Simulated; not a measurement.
# PbTiO3, r2SCAN +U: a self-consistent calculation at fixed positions

Program: an electronic-structure code (development build), plane waves with its own PAW datasets. The cell is strained, with displaced atoms. It was generated, and needn't be a real material.

## Input

Lengths are in Å, energies in eV and positions fractional. Keys for the starting density, mixing and convergence are left out.

```yaml
crystal:
  lattice:
    - [3.982678, -0.005294, -0.044723]
    - [-0.005294, 4.108228, 0.015679]
    - [-0.044723, 0.015679, 4.046854]
  atoms:
    - { symbol: Pb, position: [0.008945, 0.989658, 0.958256] }
    - { symbol: Ti, position: [0.512494, 0.55896, 0.490635] }
    - { symbol: O, position: [0.007635, 0.448498, 0.461691] }
    - { symbol: O, position: [0.496909, 0.994117, 0.510635] }
    - { symbol: O, position: [0.520173, 0.49471, 0.988694] }
kpoints:
  mp_grid: { grid: [5, 5, 5], shift: [0.5, 0.5, 0.0] }
magnetization:
  spin_polarized: true
scf:
  occupations: { method: fermi_dirac }
hamiltonian:
  pseudopotentials: { kind: paw }
  xc: r2scan
  hubbard:
    projectors: all-electron-ortho-atomic
    sites:
      - { species: Ti, l: d, u_eff: 3.57 }
      - { species: O, l: p, u_eff: 0.0 }
    v: [{ species: [Ti, O], l: [d, p], v: 0.39, r_cut: 2.15 }]
basis:
  ecutwfc: 500
```

## Result

- Free energy: -16132.7644 eV per cell, -3226.5529 eV per atom (its zero depends on the PAW datasets)
- Energy extrapolated to zero smearing: -16132.7644 eV per cell
- Valence electrons: 44
- k-points at the start of the run: 63
- Spin: collinear, with every site's spin moment under 0.01 μB

Electrons near each atom are the smooth valence density's integral over a sphere (radii in Å: Pb 1.40, Ti 1.40, O 0.95). The spheres may overlap, only waves up to 11 Å⁻¹ are summed, and the values aren't ionic charges.

| Atom | Electrons |
|---|---|
| Pb 1 | 11.73 |
| Ti 2 | 11.56 |
| O 3 | 5.68 |
| O 4 | 5.73 |
| O 5 | 5.68 |

Long-wave Fourier components of the smooth valence density, as the integral over the cell of the density times exp(-iG·r), in electrons:

| h k l | d, Å | Re | Im |
|---|---|---|---|
| 0 1 0 | 4.108 | -3.54 | 2.13 |
| 0 0 1 | 4.046 | -4.44 | 1.42 |
| 1 0 0 | 3.982 | -4.24 | 0.45 |
| 0 1 1 | 2.894 | 8.22 | 2.20 |
| 0 1 -1 | 2.872 | 8.79 | -4.18 |
| 1 0 -1 | 2.870 | 9.34 | -0.64 |
| 1 -1 0 | 2.863 | 9.39 | 2.12 |
| 1 1 0 | 2.856 | 8.95 | -4.79 |
| 1 0 1 | 2.807 | 9.24 | 0.47 |
| 1 -1 -1 | 2.361 | 10.0 | -6.28 |
| 1 1 -1 | 2.345 | 11.4 | 1.41 |
| 1 1 1 | 2.321 | 10.6 | 5.34 |
| 1 -1 1 | 2.314 | 11.0 | -2.32 |
| 0 2 0 | 2.054 | 16.9 | -0.33 |

This state isn't known to be the ground state.
